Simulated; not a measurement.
# Si2GdPt2, PBE: a self-consistent calculation at fixed positions

Program: an electronic-structure code (development build), plane waves with its own PAW datasets. The cell is a known structure type with other elements put in, then strained and with its atoms displaced. It was generated, and needn't be a real material.

## Input

Lengths are in Å, energies in eV and positions fractional. Keys for the starting density, mixing and convergence are left out.

```yaml
crystal:
  lattice:
    - [-0.076412, 4.181192, -0.044459]
    - [4.260829, -0.076412, 0.087831]
    - [1.98563, 2.10634, -5.175512]
  atoms:
    - { symbol: Si, position: [0.364986, 0.413965, 0.25246] }
    - { symbol: Si, position: [0.657418, 0.654179, 0.705111] }
    - { symbol: Gd, position: [0.00609, 0.020012, 0.010559] }
    - { symbol: Pt, position: [0.76832, 0.267837, 0.509144] }
    - { symbol: Pt, position: [0.248652, 0.746262, 0.505148] }
kpoints:
  mp_grid: { grid: [5, 5, 4], shift: [0.5, 0.5, 0.0] }
magnetization:
  spin_polarized: false
scf:
  occupations: { method: fermi_dirac }
  lower_state_search: "off"
hamiltonian:
  pseudopotentials: { kind: paw }
  xc: pbe
basis:
  ecutwfc: 420
```

## Result

- Free energy: -35647.0433 eV per cell, -7129.4087 eV per atom (its zero depends on the PAW datasets)
- Energy extrapolated to zero smearing: -35646.5858 eV per cell
- Valence electrons: 62
- k-points at the start of the run: 51
- Spin: not polarised

Electrons near each atom are the smooth valence density's integral over a sphere (radii in Å: Si 1.40, Gd 1.40, Pt 1.40). The spheres may overlap, only waves up to 11 Å⁻¹ are summed, and the values aren't ionic charges.

| Atom | Electrons |
|---|---|
| Si 1 | 3.67 |
| Si 2 | 4.02 |
| Gd 3 | 15.78 |
| Pt 4 | 17.29 |
| Pt 5 | 17.31 |

Long-wave Fourier components of the smooth valence density, as its integral over the cell times exp(-iG·r), in electrons:

| h k l | d, Å | Re | Im |
|---|---|---|---|
| 0 0 1 | 5.193 | -16.3 | 0.29 |
| 0 1 0 | 3.995 | 8.16 | -0.94 |
| 1 0 1 | 3.904 | 8.04 | -1.30 |
| 0 1 1 | 3.883 | 12.4 | -2.45 |
| 1 0 0 | 3.850 | 12.0 | -0.41 |
| 1 -1 0 | 3.036 | -9.27 | 1.46 |
| 1 1 1 | 2.930 | -8.92 | 0.35 |
| 0 1 -1 | 2.741 | 12.0 | -1.00 |
| 1 0 2 | 2.692 | 12.2 | -1.63 |
| 1 -1 1 | 2.672 | 28.7 | -0.85 |
| 1 0 -1 | 2.640 | 9.55 | 0.03 |
| 0 1 2 | 2.634 | 8.43 | -2.08 |
| 0 0 2 | 2.597 | 26.4 | -3.26 |
| 1 -1 -1 | 2.573 | 27.0 | 2.03 |

This state isn't known to be the ground state.
